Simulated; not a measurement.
# Cr, a composed functional: a self-consistent calculation at fixed positions

Program: an electronic-structure code (development build), plane waves with its own PAW datasets. The cell is a known structure type with other elements put in, then strained and with its atoms displaced. It was generated, and needn't be a real material.

## Input

Lengths are in Å, energies in eV and positions fractional. Keys for the starting density, mixing and convergence are left out.

```yaml
crystal:
  lattice:
    - [-1.576813, 1.608568, 1.322686]
    - [1.595729, -1.614582, 1.352965]
    - [1.593983, 1.631753, -1.329991]
  atoms:
    - { symbol: Cr, position: [0.997672, 0.954319, 0.972864] }
kpoints:
  mp_grid: { grid: [9, 8, 8], shift: [0.5, 0.0, 0.0] }
magnetization:
  spin_polarized: false
scf:
  occupations: { method: fermi_dirac }
  lower_state_search: "off"
hamiltonian:
  pseudopotentials: { kind: paw }
  xc: { exchange: r2scan, correlation: pbe }
basis:
  ecutwfc: 500
```

## Result

- Free energy: -3381.4264 eV per cell, -3381.4264 eV per atom (its zero depends on the PAW datasets)
- Energy extrapolated to zero smearing: -3381.4055 eV per cell
- Valence electrons: 14
- k-points at the start of the run: 290
- Spin: not polarised

Electrons near each atom are the smooth valence density's integral over a sphere (radii in Å: Cr 1.40). The spheres may overlap, only waves up to 11 Å⁻¹ are summed, and the values aren't ionic charges.

| Atom | Electrons |
|---|---|
| Cr 1 | 13.46 |

Long-wave Fourier components of the smooth valence density, as its integral over the cell times exp(-iG·r), in electrons:

| h k l | d, Å | Re | Im |
|---|---|---|---|
| 0 0 1 | 2.285 | 7.36 | 1.27 |
| 1 -1 0 | 2.261 | 7.12 | -1.99 |
| 0 1 -1 | 2.068 | 6.68 | 0.78 |
| 0 1 0 | 2.064 | 6.45 | 1.90 |
| 1 0 0 | 2.058 | 6.70 | 0.10 |
| 1 0 -1 | 2.035 | 6.54 | -1.03 |
| 1 -1 1 | 1.620 | 4.97 | -0.51 |
| 1 -1 -1 | 1.595 | 4.42 | -2.09 |
| 1 1 -1 | 1.338 | 3.56 | 0.47 |
| 1 0 1 | 1.277 | 3.25 | 0.61 |
| 0 1 -2 | 1.274 | 3.29 | -0.18 |
| 1 -2 1 | 1.272 | 3.04 | -1.24 |
| 0 1 1 | 1.272 | 2.94 | 1.45 |
| 1 -2 0 | 1.265 | 2.75 | -1.72 |

This state isn't known to be the ground state.
